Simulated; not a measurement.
# Bi4La2Fe2, a composed functional: a self-consistent calculation at fixed positions

Program: an electronic-structure code (development build), plane waves with its own PAW datasets. The cell is a known structure type with other elements put in, then strained and with its atoms displaced. It was generated, and needn't be a real material.

## Input

Lengths are in Å, energies in eV and positions fractional. Keys for the starting density, mixing and convergence are left out.

```yaml
crystal:
  lattice:
    - [4.42252, 0.028854, 0.08028]
    - [0.028854, 4.597405, -0.0128]
    - [0.172542, -0.027511, 9.508096]
  atoms:
    - { symbol: Bi, position: [0.270202, 0.246314, 0.820836] }
    - { symbol: Bi, position: [0.750305, 0.804251, 0.175749] }
    - { symbol: La, position: [0.750886, 0.752195, 0.763106] }
    - { symbol: La, position: [0.228925, 0.237623, 0.232677] }
    - { symbol: Bi, position: [0.739093, 0.240322, 0.495411] }
    - { symbol: Bi, position: [0.225145, 0.741701, 0.506691] }
    - { symbol: Fe, position: [0.739456, 0.243917, 0.001182] }
    - { symbol: Fe, position: [0.251272, 0.768058, 0.006085] }
kpoints:
  mp_grid: { grid: [4, 4, 2], shift: [0.0, 0.0, 0.0] }
magnetization:
  spin_polarized: false
scf:
  occupations: { method: fermi_dirac }
  lower_state_search: "off"
hamiltonian:
  pseudopotentials: { kind: paw }
  xc: { exchange: r2scan, correlation: pbe }
basis:
  ecutwfc: 500
```

## Result

- Free energy: -71135.5027 eV per cell, -8891.9378 eV per atom (its zero depends on the PAW datasets)
- Energy extrapolated to zero smearing: -71135.4110 eV per cell
- Valence electrons: 114
- k-points at the start of the run: 20
- Spin: not polarised

Electrons near each atom are the smooth valence density's integral over a sphere (radii in Å: Bi 1.40, La 1.40, Fe 1.40). The spheres may overlap, only waves up to 11 Å⁻¹ are summed, and the values aren't ionic charges.

| Atom | Electrons |
|---|---|
| Bi 1 | 13.01 |
| Bi 2 | 13.07 |
| La 3 | 8.30 |
| La 4 | 8.33 |
| Bi 5 | 12.95 |
| Bi 6 | 12.95 |
| Fe 7 | 15.52 |
| Fe 8 | 15.49 |

Long-wave Fourier components of the smooth valence density, as its integral over the cell times exp(-iG·r), in electrons:

| h k l | d, Å | Re | Im |
|---|---|---|---|
| 0 0 1 | 9.503 | 17.2 | -0.37 |
| 0 0 2 | 4.752 | 22.7 | -2.25 |
| 0 1 0 | 4.597 | 6.82 | -0.70 |
| 1 0 0 | 4.420 | -0.51 | 0.21 |
| 0 1 -1 | 4.148 | -1.92 | 3.08 |
| 0 1 1 | 4.129 | 9.31 | -3.74 |
| 1 0 1 | 4.065 | 4.42 | -1.91 |
| 1 0 -1 | 3.953 | -9.09 | 1.76 |
| 0 1 -2 | 3.314 | -14.0 | 2.75 |
| 1 0 2 | 3.297 | 9.87 | -0.87 |
| 0 1 2 | 3.294 | 13.2 | -1.91 |
| 1 1 0 | 3.207 | 15.3 | 5.54 |
| 1 0 -2 | 3.179 | -9.72 | 1.38 |
| 0 0 3 | 3.168 | -11.9 | -1.94 |

This state isn't known to be the ground state.
